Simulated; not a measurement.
# CaF6, PBE: a self-consistent calculation at fixed positions

Program: an electronic-structure code (development build), plane waves with its own PAW datasets. The cell is a crystal's, with a point defect. It was generated, and needn't be a real material.

## Input

Lengths are in Å, energies in eV and positions fractional. Keys for the starting density, mixing and convergence are left out.

```yaml
crystal:
  lattice:
    - [2.617949, -4.528154, 0.000611]
    - [-2.614975, 1.510437, 4.906594]
    - [-2.608124, -4.522482, 0.000933]
  atoms:
    - { symbol: Ca, position: [0.011224, 0.505387, 0.490818] }
    - { symbol: F, position: [0.148928, 0.794566, 0.756182] }
    - { symbol: F, position: [0.545323, 0.780937, 0.086927] }
    - { symbol: F, position: [0.879893, 0.788828, 0.37094] }
    - { symbol: F, position: [0.839642, 0.207854, 0.246116] }
    - { symbol: F, position: [0.452554, 0.200879, 0.916912] }
    - { symbol: F, position: [0.121376, 0.204724, 0.627386] }
kpoints:
  mp_grid: { grid: [5, 4, 4], shift: [0.5, 0.5, 0.5] }
magnetization:
  spin_polarized: false
scf:
  occupations: { method: fermi_dirac }
  lower_state_search: "off"
hamiltonian:
  pseudopotentials: { kind: paw }
  xc: pbe
total_charge: -1
basis:
  ecutwfc: 420
```

## Result

- Free energy: -6659.5267 eV per cell, -951.3610 eV per atom (its zero depends on the PAW datasets)
- Energy extrapolated to zero smearing: -6659.2068 eV per cell
- Valence electrons: 53
- k-points at the start of the run: 40
- Spin: not polarised

Electrons near each atom are the smooth valence density's integral over a sphere (radii in Å: Ca 1.40, F 0.96). The spheres may overlap, only waves up to 11 Å⁻¹ are summed, and the values aren't ionic charges.

| Atom | Electrons |
|---|---|
| Ca 1 | 8.65 |
| F 2 | 6.50 |
| F 3 | 6.52 |
| F 4 | 6.51 |
| F 5 | 6.50 |
| F 6 | 6.49 |
| F 7 | 6.50 |

Long-wave Fourier components of the smooth valence density, as its integral over the cell times exp(-iG·r), in electrons:

| h k l | d, Å | Re | Im |
|---|---|---|---|
| 0 1 0 | 4.907 | 2.54 | 0.49 |
| 1 -1 0 | 4.330 | -3.99 | -0.35 |
| 1 0 1 | 4.326 | -5.15 | 0.44 |
| 0 0 1 | 4.322 | -4.61 | -0.61 |
| 1 0 0 | 3.858 | 10.7 | -0.32 |
| 1 -1 1 | 3.854 | 10.5 | 0.29 |
| 0 1 1 | 3.853 | 9.92 | 0.88 |
| 1 -2 0 | 2.856 | 3.12 | -1.47 |
| 1 1 1 | 2.856 | 3.23 | -0.60 |
| 0 1 -1 | 2.854 | 3.44 | -0.84 |
| 2 -1 1 | 2.615 | -9.08 | 0.18 |
| 1 -1 -1 | 2.613 | -9.65 | -0.61 |
| 1 0 2 | 2.610 | -9.25 | 0.12 |
| 1 1 0 | 2.469 | -5.12 | 0.36 |

This state isn't known to be the ground state.
